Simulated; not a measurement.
# O2Pa2Br6, PBE: a self-consistent calculation at fixed positions

Program: an electronic-structure code (development build), plane waves with its own PAW datasets. The cell matches entry 2106490 of the Crystallography Open Database, at 0.996 times its volume per atom.

## Input

Lengths are in Å, energies in eV and positions fractional. Keys for the starting density, mixing and convergence are left out.

```yaml
crystal:
  lattice:
    - [0.0, 3.866239, 0.0]
    - [8.445101, -1.93312, 0.0]
    - [3.742691, 0.0, -8.538246]
  atoms:
    - { symbol: O, position: [0.731, 0.462, 0.579] }
    - { symbol: O, position: [0.269, 0.538, 0.421] }
    - { symbol: Pa, position: [0.196, 0.392, 0.6849] }
    - { symbol: Pa, position: [0.804, 0.608, 0.3151] }
    - { symbol: Br, position: [0.33, 0.66, 0.7505] }
    - { symbol: Br, position: [0.67, 0.34, 0.2495] }
    - { symbol: Br, position: [0.6169, 0.2338, 0.9341] }
    - { symbol: Br, position: [0.3831, 0.7662, 0.0659] }
    - { symbol: Br, position: [0.0479, 0.0958, 0.6497] }
    - { symbol: Br, position: [0.9521, 0.9042, 0.3503] }
kpoints:
  mp_grid: { grid: [5, 3, 2], shift: [0.5, 0.0, 0.5] }
magnetization:
  spin_polarized: false
scf:
  occupations: { method: fermi_dirac }
  lower_state_search: "off"
hamiltonian:
  pseudopotentials: { kind: paw }
  xc: pbe
basis:
  ecutwfc: 420
```

## Result

- Free energy: -45144.8778 eV per cell, -4514.4878 eV per atom (its zero depends on the PAW datasets)
- Energy extrapolated to zero smearing: -45144.8777 eV per cell
- Valence electrons: 80
- k-points at the start of the run: 15
- Spin: not polarised

Electrons near each atom are the smooth valence density's integral over a sphere (radii in Å: O 0.95, Pa 1.40, Br 1.40). The spheres may overlap, only waves up to 11 Å⁻¹ are summed, and the values aren't ionic charges.

| Atom | Electrons |
|---|---|
| O 1 | 5.83 |
| O 2 | 5.83 |
| Pa 3 | 9.92 |
| Pa 4 | 9.92 |
| Br 5 | 6.15 |
| Br 6 | 6.15 |
| Br 7 | 6.10 |
| Br 8 | 6.10 |
| Br 9 | 6.11 |
| Br 10 | 6.11 |

Long-wave Fourier components of the smooth valence density, as its integral over the cell times exp(-iG·r), in electrons:

| h k l | d, Å | Re | Im |
|---|---|---|---|
| 0 0 1 | 8.538 | -15.0 | 0.00 |
| 0 1 0 | 7.735 | -23.1 | 0.00 |
| 0 1 1 | 7.397 | 25.2 | 0.00 |
| 0 1 -1 | 4.846 | -0.62 | 0.00 |
| 0 1 2 | 4.600 | -1.38 | 0.00 |
| 0 0 2 | 4.269 | -10.3 | 0.00 |
| 0 2 1 | 4.216 | -18.8 | 0.00 |
| 0 2 0 | 3.867 | 3.33 | 0.00 |
| 1 0 0 | 3.751 | 0.98 | 0.00 |
| 1 -1 0 | 3.751 | 0.98 | 0.00 |
| 0 2 2 | 3.699 | 7.28 | 0.00 |
| 1 0 1 | 3.564 | 2.32 | 0.00 |
| 1 -1 -1 | 3.564 | 2.32 | 0.00 |
| 1 -1 1 | 3.317 | -19.6 | 0.00 |

This state isn't known to be the ground state.
